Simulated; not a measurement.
# PbNbPtCu2Ag2S2, r2SCAN +U: a self-consistent calculation at fixed positions

Program: an electronic-structure code (development build), plane waves with its own PAW datasets. The cell is a stack of two films. It was generated, and needn't be a real material.

## Input

Lengths are in Å, energies in eV and positions fractional. Keys for the starting density, mixing and convergence are left out.

```yaml
crystal:
  lattice:
    - [4.15342, 0.000201, -0.009989]
    - [-0.000324, -6.736694, -0.011471]
    - [-0.015245, 0.010885, 6.361723]
  atoms:
    - { symbol: Pb, position: [0.335697, 0.393903, 0.16001] }
    - { symbol: Nb, position: [0.322676, 0.878372, 0.158948] }
    - { symbol: Pt, position: [0.871009, 0.125875, 0.155301] }
    - { symbol: Cu, position: [0.535838, 0.410462, 0.766247] }
    - { symbol: Cu, position: [0.011371, 0.068107, 0.606803] }
    - { symbol: Ag, position: [0.554264, 0.776771, 0.83731] }
    - { symbol: Ag, position: [0.026278, 0.683946, 0.528286] }
    - { symbol: S, position: [0.557327, 0.070565, 0.584947] }
    - { symbol: S, position: [0.001219, 0.386207, 0.721282] }
kpoints:
  mp_grid: { grid: [4, 3, 3], shift: [0.0, 0.5, 0.5] }
magnetization:
  spin_polarized: false
scf:
  occupations: { method: cold, width: 0.0328 }
  lower_state_search: "off"
hamiltonian:
  pseudopotentials: { kind: paw }
  xc: r2scan
  hubbard:
    projectors: all-electron-ortho-atomic
    sites: [{ species: Cu, l: d, u_eff: 4.92 }]
basis:
  ecutwfc: 500
```

## Result

- Free energy: -59297.2871 eV per cell, -6588.5875 eV per atom (its zero depends on the PAW datasets)
- Energy extrapolated to zero smearing: -59297.2872 eV per cell
- Valence electrons: 133
- k-points at the start of the run: 19
- Spin: not polarised

Electrons near each atom are the smooth valence density's integral over a sphere (radii in Å: Pb 1.40, Nb 1.40, Pt 1.40, Cu 1.40, Ag 1.40, S 1.32). The spheres may overlap, only waves up to 11 Å⁻¹ are summed, and the values aren't ionic charges.

| Atom | Electrons |
|---|---|
| Pb 1 | 12.05 |
| Nb 2 | 11.19 |
| Pt 3 | 17.05 |
| Cu 4 | 19.15 |
| Cu 5 | 19.27 |
| Ag 6 | 18.26 |
| Ag 7 | 18.13 |
| S 8 | 5.77 |
| S 9 | 5.80 |

Eigenvalues of the Hubbard occupation matrices (for one spin):

- Cu 4 3d: 0.94 0.98 0.99 0.99 0.99
- Cu 5 3d: 0.92 0.98 0.99 0.99 0.99

Long-wave Fourier components of the smooth valence density, as its integral over the cell times exp(-iG·r), in electrons:

| h k l | d, Å | Re | Im |
|---|---|---|---|
| 0 1 0 | 6.737 | 7.75 | -0.79 |
| 0 0 1 | 6.362 | -3.95 | 21.3 |
| 0 1 -1 | 4.633 | 3.79 | 6.89 |
| 0 1 1 | 4.617 | -10.7 | -17.1 |
| 1 0 0 | 4.153 | 1.95 | 0.00 |
| 1 -1 0 | 3.536 | 14.9 | 11.3 |
| 1 1 0 | 3.535 | 27.0 | 0.62 |
| 1 0 -1 | 3.486 | -19.9 | 15.3 |
| 1 0 1 | 3.470 | -42.9 | -10.7 |
| 0 2 0 | 3.368 | -0.71 | 0.84 |
| 0 0 2 | 3.181 | -16.7 | -32.2 |
| 1 1 -1 | 3.098 | -8.79 | -15.8 |
| 1 -1 -1 | 3.093 | -4.90 | 2.77 |
| 1 -1 1 | 3.087 | 7.50 | 34.2 |

This state isn't known to be the ground state.
